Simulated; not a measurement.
# CsEuCl3, HSE06: a self-consistent calculation at fixed positions

Program: an electronic-structure code (development build), plane waves with its own PAW datasets. The cell is strained, with displaced atoms. It was generated, and needn't be a real material.

## Input

Lengths are in Å, energies in eV and positions fractional. Keys for the starting density, mixing and convergence are left out.

```yaml
crystal:
  lattice:
    - [5.752938, 0.008601, 0.006904]
    - [0.008601, 5.758682, -0.007222]
    - [0.006942, -0.007262, 5.783313]
  atoms:
    - { symbol: Cs, position: [0.993228, 0.008644, 0.995963], spin: 0.0 }
    - { symbol: Eu, position: [0.500966, 0.538557, 0.526799], spin: 7.0 }
    - { symbol: Cl, position: [0.511113, 0.502503, 0.958868], spin: 0.0 }
    - { symbol: Cl, position: [0.012434, 0.475536, 0.503315], spin: 0.0 }
    - { symbol: Cl, position: [0.48439, 0.017936, 0.486009], spin: 0.0 }
kpoints:
  mp_grid: { grid: [3, 3, 3], shift: [0, 0, 0] }
magnetization:
  spin_polarized: true
scf:
  occupations: { method: fermi_dirac }
hamiltonian:
  pseudopotentials: { kind: paw }
  xc: hse06
basis:
  ecutwfc: 420
```

## Result

- Free energy: -17696.3819 eV per cell, -3539.2764 eV per atom (its zero depends on the PAW datasets)
- Energy extrapolated to zero smearing: -17696.3819 eV per cell
- Valence electrons: 47
- k-points at the start of the run: 14
- Spin: collinear
- Total spin moment of the cell: about 7.0 μB

Electrons near each atom are the smooth valence density's integral over a sphere (radii in Å: Cs 1.40, Eu 1.40, Cl 1.28). The spheres may overlap, only waves up to 11 Å⁻¹ are summed, and the values aren't ionic charges. The spin moments are the program's own, from other spheres that don't overlap.

| Atom | Electrons | Spin moment, μB |
|---|---|---|
| Cs 1 | 6.67 | 0.00 |
| Eu 2 | 14.89 | 6.79 |
| Cl 3 | 6.29 | -0.01 |
| Cl 4 | 6.25 | -0.01 |
| Cl 5 | 6.25 | -0.01 |

Long-wave Fourier components of the smooth valence density, as its integral over the cell times exp(-iG·r), in electrons:

| h k l | d, Å | Re | Im |
|---|---|---|---|
| 0 0 1 | 5.783 | -13.7 | 3.67 |
| 0 1 0 | 5.759 | -13.2 | 1.51 |
| 1 0 0 | 5.753 | -13.6 | -0.29 |
| 0 1 -1 | 4.086 | 12.1 | 1.95 |
| 1 0 1 | 4.083 | 11.7 | -1.32 |
| 1 1 0 | 4.076 | 11.5 | -3.78 |
| 0 1 1 | 4.075 | 11.0 | -5.43 |
| 1 0 -1 | 4.074 | 12.0 | 4.01 |
| 1 -1 0 | 4.064 | 11.7 | 3.15 |
| 1 1 -1 | 3.332 | 4.94 | -0.70 |
| 1 1 1 | 3.332 | 6.02 | 5.64 |
| 1 -1 1 | 3.330 | 4.80 | 0.74 |
| 1 -1 -1 | 3.320 | 5.67 | -5.59 |
| 0 0 2 | 2.892 | 21.4 | -0.84 |

This state isn't known to be the ground state.
